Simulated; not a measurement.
# Li6Sb2, PBE: a self-consistent calculation at fixed positions

Program: an electronic-structure code (development build), plane waves with its own PAW datasets. The cell is a known structure type with other elements put in, then strained and with its atoms displaced. It was generated, and needn't be a real material.

## Input

Lengths are in Å, energies in eV and positions fractional. Keys for the starting density, mixing and convergence are left out.

```yaml
crystal:
  lattice:
    - [5.548171, 0.009655, -0.006372]
    - [-2.765724, 4.763343, 0.015114]
    - [-0.005204, 0.01125, 4.470084]
  atoms:
    - { symbol: Li, position: [0.837749, 0.651512, 0.279011] }
    - { symbol: Li, position: [0.167015, 0.883593, 0.686754] }
    - { symbol: Li, position: [0.402993, 0.273695, 0.255092] }
    - { symbol: Li, position: [0.131434, 0.312516, 0.799357] }
    - { symbol: Li, position: [0.835911, 0.161992, 0.294049] }
    - { symbol: Li, position: [0.705069, 0.870649, 0.778741] }
    - { symbol: Sb, position: [0.327599, 0.704105, 0.310567] }
    - { symbol: Sb, position: [0.620352, 0.333355, 0.728514] }
kpoints:
  mp_grid: { grid: [4, 4, 4], shift: [0.0, 0.5, 0.5] }
magnetization:
  spin_polarized: false
scf:
  occupations: { method: fermi_dirac }
  lower_state_search: "off"
hamiltonian:
  pseudopotentials: { kind: paw }
  xc: pbe
basis:
  ecutwfc: 420
```

## Result

- Free energy: -14199.1201 eV per cell, -1774.8900 eV per atom (its zero depends on the PAW datasets)
- Energy extrapolated to zero smearing: -14199.0969 eV per cell
- Valence electrons: 48
- k-points at the start of the run: 32
- Spin: not polarised

Electrons near each atom are the smooth valence density's integral over a sphere (radii in Å: Li 1.40, Sb 1.40). The spheres may overlap, only waves up to 11 Å⁻¹ are summed, and the values aren't ionic charges.

| Atom | Electrons |
|---|---|
| Li 1 | 3.04 |
| Li 2 | 3.16 |
| Li 3 | 3.22 |
| Li 4 | 2.89 |
| Li 5 | 2.92 |
| Li 6 | 2.89 |
| Sb 7 | 13.28 |
| Sb 8 | 13.35 |

Long-wave Fourier components of the smooth valence density, as its integral over the cell times exp(-iG·r), in electrons:

| h k l | d, Å | Re | Im |
|---|---|---|---|
| 1 0 0 | 4.803 | -11.7 | -1.21 |
| 1 -1 0 | 4.788 | -8.16 | -3.22 |
| 0 1 0 | 4.768 | -7.41 | -0.20 |
| 0 0 1 | 4.470 | -6.79 | 0.51 |
| 1 -1 -1 | 3.275 | -8.82 | -4.01 |
| 1 0 1 | 3.273 | -9.02 | 0.59 |
| 1 0 -1 | 3.271 | 13.2 | 3.57 |
| 0 1 1 | 3.269 | 14.9 | -2.70 |
| 1 -1 1 | 3.260 | 15.8 | 4.55 |
| 0 1 -1 | 3.253 | -12.8 | -3.03 |
| 2 -1 0 | 2.774 | 11.3 | 7.68 |
| 1 1 0 | 2.762 | 13.6 | 1.89 |
| 1 -2 0 | 2.754 | 11.2 | 7.71 |
| 2 0 0 | 2.401 | -7.01 | -0.76 |

This state isn't known to be the ground state.
